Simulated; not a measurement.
# HoS2Na, r2SCAN: a self-consistent calculation at fixed positions

Program: an electronic-structure code (development build), plane waves with its own PAW datasets. The cell is disordered. It was generated, and needn't be a real material.

## Input

Lengths are in Å, energies in eV and positions fractional. Keys for the starting density, mixing and convergence are left out.

```yaml
crystal:
  lattice:
    - [4.800308, 0.276953, -1.024915]
    - [-0.198041, 4.212644, -0.175147]
    - [0.917822, -0.20214, 4.479113]
  atoms:
    - { symbol: Ho, position: [0.059019, 0.522475, 0.266035] }
    - { symbol: S, position: [0.228945, 0.140309, 0.734458] }
    - { symbol: S, position: [0.472531, 0.009773, 0.289406] }
    - { symbol: Na, position: [0.585794, 0.63766, 0.771027] }
kpoints:
  mp_grid: { grid: [4, 4, 4], shift: [0.5, 0.5, 0.0] }
magnetization:
  spin_polarized: false
scf:
  occupations: { method: fermi_dirac }
  lower_state_search: standard
hamiltonian:
  pseudopotentials: { kind: paw }
  xc: r2scan
basis:
  ecutwfc: 500
```

## Result

- Free energy: -14631.7891 eV per cell, -3657.9473 eV per atom (its zero depends on the PAW datasets)
- Energy extrapolated to zero smearing: -14631.5799 eV per cell
- Valence electrons: 42
- k-points at the start of the run: 32
- Spin: not polarised

Electrons near each atom are the smooth valence density's integral over a sphere (radii in Å: Ho 1.40, S 1.32, Na 1.40). The spheres may overlap, only waves up to 11 Å⁻¹ are summed, and the values aren't ionic charges.

| Atom | Electrons |
|---|---|
| Ho 1 | 18.83 |
| S 2 | 5.33 |
| S 3 | 5.32 |
| Na 4 | 8.34 |

Long-wave Fourier components of the smooth valence density, as the integral over the cell of the density times exp(-iG·r), in electrons:

| h k l | d, Å | Re | Im |
|---|---|---|---|
| 1 0 0 | 4.915 | 5.54 | -7.57 |
| 0 0 1 | 4.556 | -2.12 | -8.98 |
| 0 1 0 | 4.202 | -14.2 | 4.53 |
| 1 0 -1 | 3.356 | 4.69 | 17.3 |
| 1 0 1 | 3.327 | -7.65 | -14.5 |
| 0 1 -1 | 3.244 | 0.91 | -7.91 |
| 1 1 0 | 3.223 | -16.2 | -2.23 |
| 1 -1 0 | 3.166 | -7.61 | 3.46 |
| 0 1 1 | 2.954 | -1.18 | 8.83 |
| 1 1 -1 | 2.733 | -11.9 | -14.0 |
| 1 -1 1 | 2.683 | 3.74 | 22.1 |
| 1 1 1 | 2.539 | 14.7 | 10.8 |
| 1 -1 -1 | 2.524 | 0.99 | -20.5 |
| 2 0 0 | 2.458 | 11.6 | -13.2 |

This state isn't known to be the ground state. Spin polarisation was switched off, and a magnetic state may lie much lower.
